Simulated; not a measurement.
# Au2GaSi2, RPBE: a self-consistent calculation at fixed positions

Program: an electronic-structure code (development build), plane waves with its own PAW datasets. The cell is a known structure type with other elements put in, at an estimated volume. It was generated, and needn't be a real material.

## Input

Lengths are in Å, energies in eV and positions fractional. Keys for the starting density, mixing and convergence are left out.

```yaml
crystal:
  lattice:
    - [0.0, 4.174947, 0.0]
    - [4.174947, 0.0, 0.0]
    - [2.087474, 2.087474, -4.893657]
  atoms:
    - { symbol: Au, position: [0.75, 0.25, 0.5] }
    - { symbol: Au, position: [0.25, 0.75, 0.5] }
    - { symbol: Ga, position: [0.0, 0.0, 0.0] }
    - { symbol: Si, position: [0.375, 0.375, 0.25] }
    - { symbol: Si, position: [0.625, 0.625, 0.75] }
kpoints:
  mp_grid: { grid: [5, 5, 4], shift: [0.5, 0.5, 0.5] }
magnetization:
  spin_polarized: false
scf:
  occupations: { method: fermi_dirac, width: 0.0193 }
  lower_state_search: "off"
hamiltonian:
  pseudopotentials: { kind: paw }
  xc: rpbe
basis:
  ecutwfc: 420
```

## Result

- Free energy: -31392.0601 eV per cell, -6278.4120 eV per atom (its zero depends on the PAW datasets)
- Energy extrapolated to zero smearing: -31392.0597 eV per cell
- Valence electrons: 59
- k-points at the start of the run: 30
- Spin: not polarised

Electrons near each atom are the smooth valence density's integral over a sphere (radii in Å: Au 1.40, Ga 1.40, Si 1.40). The spheres may overlap, only waves up to 11 Å⁻¹ are summed, and the values aren't ionic charges.

| Atom | Electrons |
|---|---|
| Au 1 | 18.22 |
| Au 2 | 18.22 |
| Ga 3 | 11.70 |
| Si 4 | 3.78 |
| Si 5 | 3.78 |

Long-wave Fourier components of the smooth valence density, as its integral over the cell times exp(-iG·r), in electrons:

| h k l | d, Å | Re | Im |
|---|---|---|---|
| 0 0 1 | 4.894 | -20.1 | 0.00 |
| 0 1 0 | 3.840 | 7.60 | 0.00 |
| 0 1 1 | 3.840 | 7.60 | 0.00 |
| 1 0 0 | 3.840 | 7.60 | 0.00 |
| 1 0 1 | 3.840 | 7.60 | 0.00 |
| 1 1 1 | 2.952 | -12.1 | 0.00 |
| 1 -1 0 | 2.952 | -12.1 | 0.00 |
| 0 1 -1 | 2.571 | 9.08 | 0.00 |
| 1 0 -1 | 2.571 | 9.08 | 0.00 |
| 0 1 2 | 2.571 | 9.10 | 0.00 |
| 1 0 2 | 2.571 | 9.10 | 0.00 |
| 1 1 0 | 2.528 | 27.8 | 0.00 |
| 1 1 2 | 2.528 | 27.8 | 0.00 |
| 1 -1 1 | 2.528 | 27.8 | 0.00 |

This state isn't known to be the ground state.
